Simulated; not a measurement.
# SnCrF6, r2SCAN: a self-consistent calculation at fixed positions

Program: an electronic-structure code (development build), plane waves with its own PAW datasets. The cell is a known structure type with other elements put in, at an estimated volume. It was generated, and needn't be a real material.

## Input

Lengths are in Å, energies in eV and positions fractional. Keys for the starting density, mixing and convergence are left out.

```yaml
crystal:
  lattice:
    - [4.58011338, 0.0, 0.0]
    - [-0.63901577, 4.53531739, 0.0]
    - [-0.63901577, -0.73535989, 4.47530186]
  atoms:
    - { symbol: Sn, position: [0.0, 0.0, 0.0] }
    - { symbol: Cr, position: [0.5, 0.5, 0.5] }
    - { symbol: F, position: [0.741, 0.741, 0.086] }
    - { symbol: F, position: [0.086, 0.741, 0.741] }
    - { symbol: F, position: [0.741, 0.086, 0.741] }
    - { symbol: F, position: [0.259, 0.259, 0.914] }
    - { symbol: F, position: [0.259, 0.914, 0.259] }
    - { symbol: F, position: [0.914, 0.259, 0.259] }
kpoints:
  mp_grid: { grid: [4, 4, 4], shift: [0.5, 0.5, 0.5] }
magnetization:
  spin_polarized: true
scf:
  occupations: { method: gaussian, width: 0.0511 }
hamiltonian:
  pseudopotentials: { kind: paw }
  xc: r2scan
basis:
  ecutwfc: 500
```

## Result

- Free energy: -14272.2699 eV per cell, -1784.0337 eV per atom (its zero depends on the PAW datasets)
- Energy extrapolated to zero smearing: -14272.2699 eV per cell
- Valence electrons: 70
- k-points at the start of the run: 32 (the crystal's symmetry wasn't imposed)
- Spin: collinear
- Total spin moment of the cell: about 4.0 μB

Electrons near each atom are the smooth valence density's integral over a sphere (radii in Å: Sn 1.40, Cr 1.40, F 0.96). The spheres may overlap, only waves up to 11 Å⁻¹ are summed, and the values aren't ionic charges. The spin moments are the program's own, from other spheres that don't overlap.

| Atom | Electrons | Spin moment, μB |
|---|---|---|
| Sn 1 | 17.52 | 0.00 |
| Cr 2 | 12.20 | 3.70 |
| F 3 | 6.97 | 0.00 |
| F 4 | 6.97 | 0.00 |
| F 5 | 6.97 | 0.00 |
| F 6 | 6.97 | 0.00 |
| F 7 | 6.97 | 0.00 |
| F 8 | 6.97 | 0.00 |

Long-wave Fourier components of the smooth valence density, as its integral over the cell times exp(-iG·r), in electrons:

| h k l | d, Å | Re | Im |
|---|---|---|---|
| 0 1 0 | 4.475 | 8.79 | 0.00 |
| 1 0 0 | 4.475 | 8.80 | 0.00 |
| 0 0 1 | 4.475 | 8.79 | 0.00 |
| 1 -1 0 | 3.457 | 17.4 | 0.00 |
| 1 0 -1 | 3.457 | 17.4 | 0.00 |
| 0 1 -1 | 3.457 | 17.4 | 0.00 |
| 0 1 1 | 2.936 | 16.3 | 0.00 |
| 1 1 0 | 2.936 | 16.3 | 0.00 |
| 1 0 1 | 2.936 | 16.3 | 0.00 |
| 1 -1 -1 | 2.736 | 8.51 | 0.00 |
| 1 1 -1 | 2.736 | 8.41 | 0.00 |
| 1 -1 1 | 2.736 | 8.41 | 0.00 |
| 1 1 1 | 2.245 | -26.0 | 0.00 |
| 0 2 0 | 2.238 | 0.08 | 0.00 |

This state isn't known to be the ground state.
